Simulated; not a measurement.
# O4TlClAs2, PBE: a self-consistent calculation at fixed positions

Program: an electronic-structure code (development build), plane waves with its own PAW datasets. The cell is a known structure type with other elements put in, then strained and with its atoms displaced. It was generated, and needn't be a real material.

## Input

Lengths are in Å, energies in eV and positions fractional. Keys for the starting density, mixing and convergence are left out.

```yaml
crystal:
  lattice:
    - [3.738191, -0.054695, 0.162256]
    - [-0.054695, 3.722585, 0.070533]
    - [0.372762, 0.162039, 8.869633]
  atoms:
    - { symbol: O, position: [0.419877, 0.041435, 0.845224] }
    - { symbol: O, position: [0.001095, 0.496784, 0.846111] }
    - { symbol: O, position: [0.519836, 0.037029, 0.175916] }
    - { symbol: O, position: [0.942059, 0.5577, 0.162269] }
    - { symbol: Tl, position: [0.049584, 0.979155, 0.992979] }
    - { symbol: Cl, position: [0.966184, 0.950156, 0.521069] }
    - { symbol: As, position: [0.504156, 0.513162, 0.692398] }
    - { symbol: As, position: [0.511113, 0.467411, 0.274225] }
kpoints:
  mp_grid: { grid: [5, 5, 2], shift: [0.5, 0.0, 0.0] }
magnetization:
  spin_polarized: false
scf:
  occupations: { method: fermi_dirac }
  lower_state_search: "off"
hamiltonian:
  pseudopotentials: { kind: paw }
  xc: pbe
basis:
  ecutwfc: 420
```

## Result

- Free energy: -24498.9941 eV per cell, -3062.3743 eV per atom (its zero depends on the PAW datasets)
- Energy extrapolated to zero smearing: -24498.9908 eV per cell
- Valence electrons: 74
- k-points at the start of the run: 26
- Spin: not polarised

Electrons near each atom are the smooth valence density's integral over a sphere (radii in Å: O 0.95, Tl 1.40, Cl 1.28, As 1.40). The spheres may overlap, only waves up to 11 Å⁻¹ are summed, and the values aren't ionic charges.

| Atom | Electrons |
|---|---|
| O 1 | 5.70 |
| O 2 | 5.54 |
| O 3 | 5.64 |
| O 4 | 5.68 |
| Tl 5 | 11.66 |
| Cl 6 | 6.16 |
| As 7 | 13.42 |
| As 8 | 14.28 |

Long-wave Fourier components of the smooth valence density, as its integral over the cell times exp(-iG·r), in electrons:

| h k l | d, Å | Re | Im |
|---|---|---|---|
| 0 0 1 | 8.840 | 10.6 | 0.09 |
| 0 0 2 | 4.420 | -15.5 | -3.84 |
| 1 0 0 | 3.727 | -9.40 | -0.56 |
| 0 1 0 | 3.719 | -9.28 | 0.36 |
| 1 0 1 | 3.545 | 14.0 | -1.27 |
| 0 1 1 | 3.477 | 7.32 | 0.14 |
| 0 1 -1 | 3.381 | 10.4 | -1.44 |
| 1 0 -1 | 3.333 | 5.00 | -5.75 |
| 1 0 2 | 2.978 | 31.2 | 1.08 |
| 0 0 3 | 2.947 | -0.88 | 8.85 |
| 0 1 2 | 2.902 | 28.0 | 6.71 |
| 0 1 -2 | 2.792 | 21.4 | 0.07 |
| 1 0 -2 | 2.735 | 21.1 | -5.54 |
| 1 -1 0 | 2.675 | 12.1 | -10.8 |

This state isn't known to be the ground state.
